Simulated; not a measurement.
# CsZn4As3, a composed functional: a self-consistent calculation at fixed positions

Program: an electronic-structure code (development build), plane waves with its own PAW datasets. The cell is a known structure type with other elements put in, then strained and with its atoms displaced. It was generated, and needn't be a real material.

## Input

Lengths are in Å, energies in eV and positions fractional. Keys for the starting density, mixing and convergence are left out.

```yaml
crystal:
  lattice:
    - [2.145875, 3.716943, -0.0241]
    - [-2.156998, 3.723365, -0.008745]
    - [-0.036631, -2.52992, 11.308829]
  atoms:
    - { symbol: Cs, position: [0.471668, 0.474381, 0.505771] }
    - { symbol: Zn, position: [0.092847, 0.068652, 0.272124] }
    - { symbol: Zn, position: [0.913984, 0.926082, 0.715851] }
    - { symbol: Zn, position: [0.265124, 0.331633, 0.89515] }
    - { symbol: Zn, position: [0.706883, 0.691191, 0.100668] }
    - { symbol: As, position: [0.239094, 0.236044, 0.680917] }
    - { symbol: As, position: [0.758851, 0.77901, 0.336941] }
    - { symbol: As, position: [0.992104, 0.98115, 0.980198] }
kpoints:
  mp_grid: { grid: [3, 3, 1], shift: [0, 0, 0] }
magnetization:
  spin_polarized: false
scf:
  occupations: { method: fermi_dirac }
hamiltonian:
  pseudopotentials: { kind: paw }
  xc: { preset: r2scan0, exx: 0.117 }
basis:
  ecutwfc: 500
```

## Result

The hybrid ran on the mesh above. Its free energy and density were then corrected to a 5×5×2 mesh, by adding the change that an r2SCAN run showed between the two meshes.

- Free energy: -33579.4768 eV per cell, -4197.4346 eV per atom (its zero depends on the PAW datasets)
- Valence electrons: 102
- k-points at the start of the run: 5
- Spin: not polarised

Electrons near each atom are the smooth valence density's integral over a sphere (radii in Å: Cs 1.40, Zn 1.40, As 1.40). The spheres may overlap, only waves up to 11 Å⁻¹ are summed, and the values aren't ionic charges.

| Atom | Electrons |
|---|---|
| Cs 1 | 6.82 |
| Zn 2 | 11.13 |
| Zn 3 | 11.24 |
| Zn 4 | 11.16 |
| Zn 5 | 10.91 |
| As 6 | 14.33 |
| As 7 | 14.16 |
| As 8 | 14.04 |

Long-wave Fourier components of the smooth valence density, as its integral over the cell times exp(-iG·r), in electrons:

| h k l | d, Å | Re | Im |
|---|---|---|---|
| 0 0 1 | 11.297 | 7.00 | 2.95 |
| 0 0 2 | 5.649 | -9.56 | 3.12 |
| 0 0 3 | 3.766 | 31.8 | 1.67 |
| 0 1 0 | 3.708 | 19.0 | 1.33 |
| 1 1 -1 | 3.701 | 22.3 | -1.51 |
| 1 0 0 | 3.693 | 21.0 | -0.86 |
| 1 0 -1 | 3.641 | -11.9 | -2.69 |
| 0 1 -1 | 3.641 | -17.2 | 1.86 |
| 1 1 0 | 3.627 | -12.3 | 3.88 |
| 1 1 -2 | 3.417 | 21.8 | 2.80 |
| 0 1 1 | 3.416 | 25.2 | 0.51 |
| 1 0 1 | 3.393 | 28.9 | 2.11 |
| 1 0 -2 | 3.276 | -10.7 | -0.37 |
| 0 1 -2 | 3.265 | -11.6 | 1.62 |

This state isn't known to be the ground state.
